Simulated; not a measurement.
# Cu2Sn2Cl8, a composed functional: a self-consistent calculation at fixed positions

Program: an electronic-structure code (development build), plane waves with its own PAW datasets. The cell is a known structure type with other elements put in, at an estimated volume. It was generated, and needn't be a real material.

## Input

Lengths are in Å, energies in eV and positions fractional. Keys for the starting density, mixing and convergence are left out.

```yaml
crystal:
  lattice:
    - [5.551768, 0.0, 0.0]
    - [0.0, 5.551768, 0.0]
    - [0.0, 0.0, 10.464333]
  atoms:
    - { symbol: Cu, position: [0.0, 0.0, 0.5] }
    - { symbol: Cu, position: [0.0, 0.0, 0.0] }
    - { symbol: Sn, position: [0.0, 0.5, 0.25] }
    - { symbol: Sn, position: [0.5, 0.0, 0.75] }
    - { symbol: Cl, position: [0.2329, 0.26724, 0.37595] }
    - { symbol: Cl, position: [0.26724, 0.7671, 0.62405] }
    - { symbol: Cl, position: [0.7671, 0.73276, 0.37595] }
    - { symbol: Cl, position: [0.73276, 0.2329, 0.62405] }
    - { symbol: Cl, position: [0.2329, 0.73276, 0.12405] }
    - { symbol: Cl, position: [0.26724, 0.2329, 0.87595] }
    - { symbol: Cl, position: [0.7671, 0.26724, 0.12405] }
    - { symbol: Cl, position: [0.73276, 0.7671, 0.87595] }
kpoints:
  mp_grid: { grid: [3, 3, 2], shift: [0.0, 0.0, 0.0] }
magnetization:
  spin_polarized: false
scf:
  occupations: { method: fermi_dirac }
  lower_state_search: "off"
hamiltonian:
  pseudopotentials: { kind: paw }
  xc: { exchange: r2scan, correlation: pbe }
basis:
  ecutwfc: 500
```

## Result

- Free energy: -34013.2114 eV per cell, -2834.4343 eV per atom (its zero depends on the PAW datasets)
- Energy extrapolated to zero smearing: -34013.1000 eV per cell
- Valence electrons: 122
- k-points at the start of the run: 6
- Spin: not polarised

Electrons near each atom are the smooth valence density's integral over a sphere (radii in Å: Cu 1.40, Sn 1.40, Cl 1.28). The spheres may overlap, only waves up to 11 Å⁻¹ are summed, and the values aren't ionic charges.

| Atom | Electrons |
|---|---|
| Cu 1 | 18.45 |
| Cu 2 | 18.45 |
| Sn 3 | 12.70 |
| Sn 4 | 12.70 |
| Cl 5 | 6.36 |
| Cl 6 | 6.36 |
| Cl 7 | 6.36 |
| Cl 8 | 6.36 |
| Cl 9 | 6.36 |
| Cl 10 | 6.36 |
| Cl 11 | 6.36 |
| Cl 12 | 6.36 |

Long-wave Fourier components of the smooth valence density, as its integral over the cell times exp(-iG·r), in electrons:

| h k l | d, Å | Re | Im |
|---|---|---|---|
| 0 1 0 | 5.552 | 34.6 | 0.00 |
| 1 0 0 | 5.552 | 34.6 | 0.00 |
| 0 0 2 | 5.232 | 12.5 | 0.00 |
| 0 1 1 | 4.904 | 0.00 | 25.0 |
| 0 1 -1 | 4.904 | 0.00 | -25.0 |
| 1 0 1 | 4.904 | 0.00 | -25.0 |
| 1 0 -1 | 4.904 | 0.00 | 25.0 |
| 1 1 0 | 3.926 | 12.2 | 0.00 |
| 1 -1 0 | 3.926 | 12.2 | 0.00 |
| 0 1 2 | 3.808 | 31.7 | 0.00 |
| 0 1 -2 | 3.808 | 31.7 | 0.00 |
| 1 0 2 | 3.808 | 31.7 | 0.00 |
| 1 0 -2 | 3.808 | 31.7 | 0.00 |
| 1 1 2 | 3.140 | 46.6 | -29.6 |

This state isn't known to be the ground state.
